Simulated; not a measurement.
# S4Tl3Ta, PBE: a self-consistent calculation at fixed positions

Program: an electronic-structure code (development build), plane waves with its own PAW datasets. The cell is strained, with displaced atoms. It was generated, and needn't be a real material.

## Input

Lengths are in Å, energies in eV and positions fractional. Keys for the starting density, mixing and convergence are left out.

```yaml
crystal:
  lattice:
    - [-3.792738, 3.722491, 3.665513]
    - [3.817454, -3.813, 3.780737]
    - [3.874504, 3.894766, -3.756021]
  atoms:
    - { symbol: S, position: [0.378348, 0.332304, 0.343926] }
    - { symbol: S, position: [0.632452, 0.9857, 0.012396] }
    - { symbol: S, position: [0.975771, 0.013092, 0.663311] }
    - { symbol: S, position: [0.004897, 0.637054, 0.987173] }
    - { symbol: Tl, position: [0.980975, 0.477269, 0.494908] }
    - { symbol: Tl, position: [0.488526, 0.002571, 0.513869] }
    - { symbol: Tl, position: [0.528882, 0.51412, 0.005062] }
    - { symbol: Ta, position: [0.995559, 0.979948, 0.015896] }
kpoints:
  mp_grid: { grid: [4, 4, 4], shift: [0.0, 0.5, 0.5] }
magnetization:
  spin_polarized: false
scf:
  occupations: { method: fermi_dirac }
  lower_state_search: "off"
hamiltonian:
  pseudopotentials: { kind: paw }
  xc: pbe
basis:
  ecutwfc: 420
```

## Result

- Free energy: -47877.8757 eV per cell, -5984.7345 eV per atom (its zero depends on the PAW datasets)
- Energy extrapolated to zero smearing: -47877.8757 eV per cell
- Valence electrons: 76
- k-points at the start of the run: 32
- Spin: not polarised

Electrons near each atom are the smooth valence density's integral over a sphere (radii in Å: S 1.32, Tl 1.40, Ta 1.40). The spheres may overlap, only waves up to 11 Å⁻¹ are summed, and the values aren't ionic charges.

| Atom | Electrons |
|---|---|
| S 1 | 5.32 |
| S 2 | 5.32 |
| S 3 | 5.27 |
| S 4 | 5.42 |
| Tl 5 | 11.15 |
| Tl 6 | 11.18 |
| Tl 7 | 11.19 |
| Ta 8 | 11.37 |

Long-wave Fourier components of the smooth valence density, as the integral over the cell of the density times exp(-iG·r), in electrons:

| h k l | d, Å | Re | Im |
|---|---|---|---|
| 0 0 1 | 5.470 | 4.15 | -0.62 |
| 0 1 -1 | 5.388 | 3.32 | 4.31 |
| 0 1 0 | 5.367 | 3.87 | 0.05 |
| 1 -1 0 | 5.354 | 2.85 | -2.58 |
| 1 0 -1 | 5.330 | 3.75 | 0.90 |
| 1 0 0 | 5.260 | 2.61 | 3.35 |
| 1 -1 -1 | 3.845 | 26.5 | 0.75 |
| 1 -1 1 | 3.807 | 24.0 | -2.11 |
| 1 1 -1 | 3.722 | 23.6 | 2.48 |
| 0 1 -2 | 3.146 | -2.52 | 11.0 |
| 1 0 -2 | 3.145 | -2.52 | 7.23 |
| 0 1 1 | 3.134 | -2.23 | 10.2 |
| 1 -2 0 | 3.115 | -0.53 | 5.44 |
| 1 -2 1 | 3.109 | -2.14 | 5.32 |

This state isn't known to be the ground state.
